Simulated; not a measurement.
# Pt2Si2GaCu2La, PBEsol: a self-consistent calculation at fixed positions

Program: an electronic-structure code (development build), plane waves with its own PAW datasets. The cell is a stack of two films. It was generated, and needn't be a real material.

## Input

Lengths are in Å, energies in eV and positions fractional. Keys for the starting density, mixing and convergence are left out.

```yaml
crystal:
  lattice:
    - [4.061253, 0.034963, 0.039032]
    - [-0.998438, 4.847624, -0.045945]
    - [0.080229, -0.060491, 7.981164]
  atoms:
    - { symbol: Pt, position: [0.036925, 0.777348, 0.311689] }
    - { symbol: Pt, position: [0.464284, 0.659572, 0.090229] }
    - { symbol: Si, position: [0.620258, 0.045045, 0.264066] }
    - { symbol: Si, position: [0.938368, 0.484839, 0.124864] }
    - { symbol: Ga, position: [0.30784, 0.359052, 0.421594] }
    - { symbol: Cu, position: [0.794527, 0.635507, 0.599474] }
    - { symbol: Cu, position: [0.855229, 0.63949, 0.88584] }
    - { symbol: La, position: [0.297886, 0.161573, 0.761635] }
kpoints:
  mp_grid: { grid: [5, 4, 3], shift: [0.0, 0.0, 0.0] }
magnetization:
  spin_polarized: false
scf:
  occupations: { method: gaussian, width: 0.1194 }
  lower_state_search: "off"
hamiltonian:
  pseudopotentials: { kind: paw }
  xc: pbesol
basis:
  ecutwfc: 420
```

## Result

- Free energy: -49091.8641 eV per cell, -6136.4830 eV per atom (its zero depends on the PAW datasets)
- Energy extrapolated to zero smearing: -49091.8445 eV per cell
- Valence electrons: 106
- k-points at the start of the run: 31
- Spin: not polarised

Electrons near each atom are the smooth valence density's integral over a sphere (radii in Å: Pt 1.40, Si 1.40, Ga 1.40, Cu 1.40, La 1.40). The spheres may overlap, only waves up to 11 Å⁻¹ are summed, and the values aren't ionic charges.

| Atom | Electrons |
|---|---|
| Pt 1 | 17.48 |
| Pt 2 | 17.59 |
| Si 3 | 3.64 |
| Si 4 | 4.98 |
| Ga 5 | 12.03 |
| Cu 6 | 18.51 |
| Cu 7 | 19.04 |
| La 8 | 8.15 |

Long-wave Fourier components of the smooth valence density, as its integral over the cell times exp(-iG·r), in electrons:

| h k l | d, Å | Re | Im |
|---|---|---|---|
| 0 0 1 | 7.979 | -1.29 | -3.97 |
| 0 1 0 | 4.856 | -31.0 | 37.3 |
| 0 1 -1 | 4.176 | -5.59 | 16.5 |
| 0 1 1 | 4.120 | 1.97 | 5.17 |
| 0 0 2 | 3.990 | 1.47 | 5.71 |
| 1 0 0 | 3.984 | 9.36 | 9.06 |
| 1 0 1 | 3.588 | -26.0 | 8.31 |
| 1 0 -1 | 3.542 | 12.0 | -0.36 |
| 1 -1 0 | 3.421 | 24.6 | -29.0 |
| 1 -1 1 | 3.173 | 8.07 | 15.4 |
| 1 -1 -1 | 3.116 | -25.8 | 3.41 |
| 0 1 -2 | 3.106 | -21.3 | -2.56 |
| 0 1 2 | 3.060 | -8.08 | 4.30 |
| 1 0 2 | 2.842 | -0.14 | 22.0 |

This state isn't known to be the ground state.
